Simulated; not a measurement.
# Eu5Ca, a composed functional: a self-consistent calculation at fixed positions

Program: an electronic-structure code (development build), plane waves with its own PAW datasets. The cell is a known structure type with other elements put in, at an estimated volume. It was generated, and needn't be a real material.

## Input

Lengths are in Å, energies in eV and positions fractional. Keys for the starting density, mixing and convergence are left out.

```yaml
crystal:
  lattice:
    - [3.34996762, 5.80230885, 0.0]
    - [-3.34996762, 5.80230885, 0.0]
    - [0.0, 0.0, 5.46649061]
  atoms:
    - { symbol: Eu, position: [0.3333, 0.3334, 0.0], spin: 7.0 }
    - { symbol: Eu, position: [0.6666, 0.6667, 0.0], spin: 7.0 }
    - { symbol: Eu, position: [0.5, 0.5, 0.5], spin: 7.0 }
    - { symbol: Eu, position: [0.5, 0.0, 0.5], spin: 7.0 }
    - { symbol: Eu, position: [0.0, 0.5, 0.5], spin: 7.0 }
    - { symbol: Ca, position: [0.0, 0.0, 0.0], spin: 0.0 }
kpoints:
  mp_grid: { grid: [3, 3, 4], shift: [0, 0, 0] }
magnetization:
  spin_polarized: true
scf:
  occupations: { method: fermi_dirac, width: 0.022 }
hamiltonian:
  pseudopotentials: { kind: paw }
  xc:
    exchange: pbe
    correlation: pbe
    exx: { coeff: 0.274, omega: 0.138 }
basis:
  ecutwfc: 420
```

## Result

- Free energy: -45659.1023 eV per cell, -7609.8504 eV per atom (its zero depends on the PAW datasets)
- Energy extrapolated to zero smearing: -45659.1016 eV per cell
- Valence electrons: 95
- k-points at the start of the run: 12
- Spin: collinear
- Total spin moment of the cell: about 39.0 μB

Electrons near each atom are the smooth valence density's integral over a sphere (radii in Å: Eu 1.40, Ca 1.40). The spheres may overlap, only waves up to 11 Å⁻¹ are summed, and the values aren't ionic charges. The spin moments are the program's own, from other spheres that don't overlap.

| Atom | Electrons | Spin moment, μB |
|---|---|---|
| Eu 1 | 14.98 | 7.22 |
| Eu 2 | 14.98 | 7.22 |
| Eu 3 | 15.00 | 7.25 |
| Eu 4 | 15.00 | 7.25 |
| Eu 5 | 15.00 | 7.25 |
| Ca 6 | 8.28 | 0.16 |

Long-wave Fourier components of the smooth valence density, as its integral over the cell times exp(-iG·r), in electrons:

| h k l | d, Å | Re | Im |
|---|---|---|---|
| 1 0 0 | 5.802 | -20.2 | 0.00 |
| 0 1 0 | 5.802 | -20.2 | 0.00 |
| 1 1 0 | 5.802 | -20.2 | 0.00 |
| 0 0 1 | 5.466 | -5.94 | 0.00 |
| 0 1 1 | 3.979 | 6.78 | 0.00 |
| 0 1 -1 | 3.979 | 6.78 | 0.00 |
| 1 0 1 | 3.979 | 6.78 | 0.00 |
| 1 0 -1 | 3.979 | 6.78 | 0.00 |
| 1 1 1 | 3.979 | 6.78 | 0.00 |
| 1 1 -1 | 3.979 | 6.78 | 0.00 |
| 1 -1 0 | 3.350 | 16.9 | 0.01 |
| 2 1 0 | 3.350 | 16.9 | 0.01 |
| 1 2 0 | 3.350 | 16.9 | -0.01 |
| 2 0 0 | 2.901 | 24.3 | -0.01 |

This state isn't known to be the ground state.
